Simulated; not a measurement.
# O5CuRbLu2, a composed functional: a self-consistent calculation at fixed positions

Program: an electronic-structure code (development build), plane waves with its own PAW datasets. The cell is a known structure type with other elements put in, at an estimated volume. It was generated, and needn't be a real material.

## Input

Lengths are in Å, energies in eV and positions fractional. Keys for the starting density, mixing and convergence are left out.

```yaml
crystal:
  lattice:
    - [3.723383, 0.0, 0.0]
    - [0.0, 3.723383, 0.0]
    - [0.0, 0.0, 9.226252]
  atoms:
    - { symbol: O, position: [0.5, 0.5, 0.0] }
    - { symbol: Cu, position: [0.0, 0.0, 0.5] }
    - { symbol: O, position: [0.5, 0.0, 0.5] }
    - { symbol: O, position: [0.0, 0.5, 0.5] }
    - { symbol: Rb, position: [0.0, 0.0, 0.0] }
    - { symbol: O, position: [0.0, 0.0, 0.3] }
    - { symbol: O, position: [0.0, 0.0, 0.7] }
    - { symbol: Lu, position: [0.5, 0.5, 0.308] }
    - { symbol: Lu, position: [0.5, 0.5, 0.692] }
kpoints:
  mp_grid: { grid: [5, 5, 2], shift: [0.5, 0.5, 0.0] }
magnetization:
  spin_polarized: false
scf:
  occupations: { method: cold, width: 0.0432 }
  lower_state_search: "off"
hamiltonian:
  pseudopotentials: { kind: paw }
  xc: { exchange: b88, correlation: lda }
basis:
  ecutwfc: 420
```

## Result

- Free energy: -42573.4022 eV per cell, -4730.3780 eV per atom (its zero depends on the PAW datasets)
- Energy extrapolated to zero smearing: -42573.4033 eV per cell
- Valence electrons: 108
- k-points at the start of the run: 12
- Spin: not polarised

Electrons near each atom are the smooth valence density's integral over a sphere (radii in Å: O 0.95, Cu 1.40, Rb 1.40, Lu 1.40). The spheres may overlap, only waves up to 11 Å⁻¹ are summed, and the values aren't ionic charges.

| Atom | Electrons |
|---|---|
| O 1 | 5.54 |
| Cu 2 | 20.69 |
| O 3 | 5.78 |
| O 4 | 5.78 |
| Rb 5 | 7.61 |
| O 6 | 5.67 |
| O 7 | 5.67 |
| Lu 8 | 22.60 |
| Lu 9 | 22.60 |

Long-wave Fourier components of the smooth valence density, as its integral over the cell times exp(-iG·r), in electrons:

| h k l | d, Å | Re | Im |
|---|---|---|---|
| 0 0 1 | 9.226 | -36.3 | 0.00 |
| 0 0 2 | 4.613 | -0.02 | 0.00 |
| 0 1 0 | 3.723 | -12.0 | 0.00 |
| 1 0 0 | 3.723 | -12.0 | 0.00 |
| 0 1 1 | 3.453 | -5.14 | 0.00 |
| 0 1 -1 | 3.453 | -5.14 | 0.00 |
| 1 0 1 | 3.453 | -5.14 | 0.00 |
| 1 0 -1 | 3.453 | -5.14 | 0.00 |
| 0 0 3 | 3.075 | 23.8 | 0.00 |
| 0 1 2 | 2.897 | 31.5 | 0.00 |
| 0 1 -2 | 2.897 | 31.5 | 0.00 |
| 1 0 2 | 2.897 | 31.5 | 0.00 |
| 1 0 -2 | 2.897 | 31.5 | 0.00 |
| 1 1 0 | 2.633 | 52.9 | 0.00 |

This state isn't known to be the ground state.
